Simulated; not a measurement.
# Mg2RbLi, a composed functional: a self-consistent calculation at fixed positions

Program: an electronic-structure code (development build), plane waves with its own PAW datasets. The cell is a known structure type with other elements put in, then strained and with its atoms displaced. It was generated, and needn't be a real material.

## Input

Lengths are in Å, energies in eV and positions fractional. Keys for the starting density, mixing and convergence are left out.

```yaml
crystal:
  lattice:
    - [0.035873, 3.65786, 3.706912]
    - [3.608121, 0.007538, 3.735247]
    - [3.544211, 3.622286, 0.071447]
  atoms:
    - { symbol: Mg, position: [0.209411, 0.24531, 0.290955] }
    - { symbol: Mg, position: [0.793171, 0.711661, 0.783512] }
    - { symbol: Rb, position: [0.964845, 0.01952, 0.994716] }
    - { symbol: Li, position: [0.475706, 0.497116, 0.50912] }
kpoints:
  mp_grid: { grid: [3, 3, 3], shift: [0, 0, 0] }
magnetization:
  spin_polarized: false
scf:
  occupations: { method: gaussian, width: 0.0297 }
hamiltonian:
  pseudopotentials: { kind: paw }
  xc:
    exchange: pbe
    correlation: pbe
    exx: { coeff: 0.278, omega: 0.164 }
basis:
  ecutwfc: 420
```

## Result

The hybrid ran on the mesh above. Its free energy and density were then corrected to a 4×4×5 mesh, by adding the change that a PBE run showed between the two meshes.

- Free energy: -7320.5618 eV per cell, -1830.1404 eV per atom (its zero depends on the PAW datasets)
- Valence electrons: 32
- k-points at the start of the run: 14
- Spin: not polarised

Electrons near each atom are the smooth valence density's integral over a sphere (radii in Å: Mg 1.40, Rb 1.40, Li 1.40). The spheres may overlap, only waves up to 11 Å⁻¹ are summed, and the values aren't ionic charges.

| Atom | Electrons |
|---|---|
| Mg 1 | 8.88 |
| Mg 2 | 8.88 |
| Rb 3 | 7.62 |
| Li 4 | 2.64 |

Long-wave Fourier components of the smooth valence density, as its integral over the cell times exp(-iG·r), in electrons:

| h k l | d, Å | Re | Im |
|---|---|---|---|
| 1 1 1 | 4.230 | 1.36 | 0.71 |
| 0 1 0 | 4.219 | 1.77 | -0.94 |
| 1 0 0 | 4.175 | 7.61 | 0.86 |
| 0 0 1 | 4.120 | 3.07 | 0.37 |
| 1 1 0 | 3.684 | -7.89 | -1.07 |
| 1 0 1 | 3.636 | -7.44 | 5.01 |
| 0 1 1 | 3.557 | -7.99 | 0.96 |
| 2 1 1 | 2.603 | 16.7 | 0.20 |
| 1 2 1 | 2.595 | 18.2 | 0.62 |
| 0 1 -1 | 2.573 | 17.1 | 4.31 |
| 1 -1 0 | 2.553 | 16.8 | -0.39 |
| 1 1 2 | 2.533 | 17.1 | -3.68 |
| 1 0 -1 | 2.524 | 16.9 | 3.74 |
| 2 2 1 | 2.235 | 4.50 | 0.21 |

This state isn't known to be the ground state.
